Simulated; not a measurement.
# Cd2Ge2Li4, r2SCAN0: a self-consistent calculation at fixed positions

Program: an electronic-structure code (development build), plane waves with its own PAW datasets. The cell is a crystal's, with a point defect. It was generated, and needn't be a real material.

## Input

Lengths are in Å, energies in eV and positions fractional. Keys for the starting density, mixing and convergence are left out.

```yaml
crystal:
  lattice:
    - [-3.162141, 0.037482, 3.21937]
    - [3.202235, -0.039737, 3.259464]
    - [-0.077219, 6.349979, -0.002255]
  atoms:
    - { symbol: Cd, position: [0.966518, 0.482109, 0.7367] }
    - { symbol: Cd, position: [0.570605, 0.025404, 0.234416] }
    - { symbol: Ge, position: [0.016017, 0.997083, 0.500174] }
    - { symbol: Li, position: [0.447081, 0.492824, 0.04281] }
    - { symbol: Li, position: [0.986795, 0.997393, 0.002423] }
    - { symbol: Ge, position: [0.511399, 0.473675, 0.522881] }
    - { symbol: Li, position: [0.032209, 0.472713, 0.25689] }
    - { symbol: Li, position: [0.508953, 0.034851, 0.790535] }
kpoints:
  mp_grid: { grid: [3, 3, 2], shift: [0, 0, 0] }
magnetization:
  spin_polarized: false
scf:
  occupations: { method: fermi_dirac }
hamiltonian:
  pseudopotentials: { kind: paw }
  xc: r2scan0
basis:
  ecutwfc: 500
```

## Result

The hybrid ran on the mesh above. Its free energy and density were then corrected to a 4×4×3 mesh, by adding the change that an r2SCAN run showed between the two meshes.

- Free energy: -25960.2074 eV per cell, -3245.0259 eV per atom (its zero depends on the PAW datasets)
- Valence electrons: 80
- k-points at the start of the run: 10
- Spin: not polarised

Electrons near each atom are the smooth valence density's integral over a sphere (radii in Å: Cd 1.40, Ge 1.40, Li 1.40). The spheres may overlap, only waves up to 11 Å⁻¹ are summed, and the values aren't ionic charges.

| Atom | Electrons |
|---|---|
| Cd 1 | 18.95 |
| Cd 2 | 18.93 |
| Ge 3 | 12.88 |
| Li 4 | 2.76 |
| Li 5 | 2.87 |
| Ge 6 | 12.91 |
| Li 7 | 2.74 |
| Li 8 | 2.73 |

Long-wave Fourier components of the smooth valence density, as the integral over the cell of the density times exp(-iG·r), in electrons:

| h k l | d, Å | Re | Im |
|---|---|---|---|
| 0 0 1 | 6.349 | -19.3 | 1.04 |
| 0 1 0 | 4.568 | 0.05 | -7.17 |
| 1 0 0 | 4.511 | 1.28 | 9.35 |
| 0 1 -1 | 3.740 | 3.57 | 28.5 |
| 1 0 1 | 3.707 | -0.58 | 23.8 |
| 0 1 1 | 3.677 | 2.77 | -25.7 |
| 1 0 -1 | 3.648 | -5.61 | -23.0 |
| 1 1 0 | 3.239 | -5.02 | 5.15 |
| 1 -1 0 | 3.181 | -7.65 | 0.05 |
| 0 0 2 | 3.174 | -7.82 | -7.85 |
| 1 1 -1 | 2.886 | -27.0 | 2.60 |
| 1 1 1 | 2.885 | -4.63 | 1.28 |
| 1 -1 1 | 2.872 | -9.27 | 4.59 |
| 1 -1 -1 | 2.817 | -21.6 | 3.95 |

This state isn't known to be the ground state.
